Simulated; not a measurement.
# Ta4C2S2, a composed functional: a self-consistent calculation at fixed positions

Program: an electronic-structure code (development build), plane waves with its own PAW datasets. The cell is a known structure type with other elements put in, then strained and with its atoms displaced. It was generated, and needn't be a real material.

## Input

Lengths are in Å, energies in eV and positions fractional. Keys for the starting density, mixing and convergence are left out.

```yaml
crystal:
  lattice:
    - [1.628197, 3.009802, 0.004885]
    - [-1.623872, 3.007305, 0.000104]
    - [0.01668, 0.01005, 11.762489]
  atoms:
    - { symbol: Ta, position: [0.391561, 0.257242, 0.110325] }
    - { symbol: Ta, position: [0.677325, 0.628792, 0.595352] }
    - { symbol: Ta, position: [0.312541, 0.345963, 0.377667] }
    - { symbol: Ta, position: [0.673818, 0.649677, 0.902982] }
    - { symbol: C, position: [0.007828, 0.9737, 0.989282] }
    - { symbol: C, position: [0.025475, 0.029467, 0.491922] }
    - { symbol: S, position: [0.637927, 0.709649, 0.236753] }
    - { symbol: S, position: [0.336769, 0.321751, 0.731184] }
kpoints:
  mp_grid: { grid: [6, 6, 2], shift: [0.5, 0.5, 0.5] }
magnetization:
  spin_polarized: false
scf:
  occupations: { method: fermi_dirac, width: 0.0256 }
  lower_state_search: "off"
hamiltonian:
  pseudopotentials: { kind: paw }
  xc: { exchange: { b88: 0.19, pbe: 0.81 }, correlation: pbesol }
basis:
  ecutwfc: 420
```

## Result

- Free energy: -42131.4902 eV per cell, -5266.4363 eV per atom (its zero depends on the PAW datasets)
- Energy extrapolated to zero smearing: -42131.4845 eV per cell
- Valence electrons: 72
- k-points at the start of the run: 36
- Spin: not polarised

Electrons near each atom are the smooth valence density's integral over a sphere (radii in Å: Ta 1.40, C 1.06, S 1.32). The spheres may overlap, only waves up to 11 Å⁻¹ are summed, and the values aren't ionic charges.

| Atom | Electrons |
|---|---|
| Ta 1 | 11.51 |
| Ta 2 | 11.39 |
| Ta 3 | 11.28 |
| Ta 4 | 11.32 |
| C 5 | 3.93 |
| C 6 | 3.89 |
| S 7 | 5.99 |
| S 8 | 5.63 |

Long-wave Fourier components of the smooth valence density, as its integral over the cell times exp(-iG·r), in electrons:

| h k l | d, Å | Re | Im |
|---|---|---|---|
| 0 0 1 | 11.762 | 0.35 | -2.41 |
| 0 0 2 | 5.881 | 7.45 | -0.87 |
| 0 0 3 | 3.921 | 1.68 | 3.02 |
| 1 1 0 | 3.009 | -11.0 | -1.71 |
| 0 0 4 | 2.941 | -12.6 | 1.15 |
| 1 1 1 | 2.916 | 8.60 | 3.17 |
| 1 1 -1 | 2.913 | -10.2 | -1.12 |
| 1 0 0 | 2.863 | -11.0 | 0.70 |
| 0 1 0 | 2.859 | -8.74 | -1.73 |
| 1 0 1 | 2.784 | -10.6 | 3.53 |
| 1 0 -1 | 2.779 | 6.56 | -0.25 |
| 0 1 -1 | 2.779 | 11.1 | 2.79 |
| 0 1 1 | 2.777 | -5.31 | -1.67 |
| 1 1 2 | 2.680 | 3.77 | -2.62 |

This state isn't known to be the ground state.
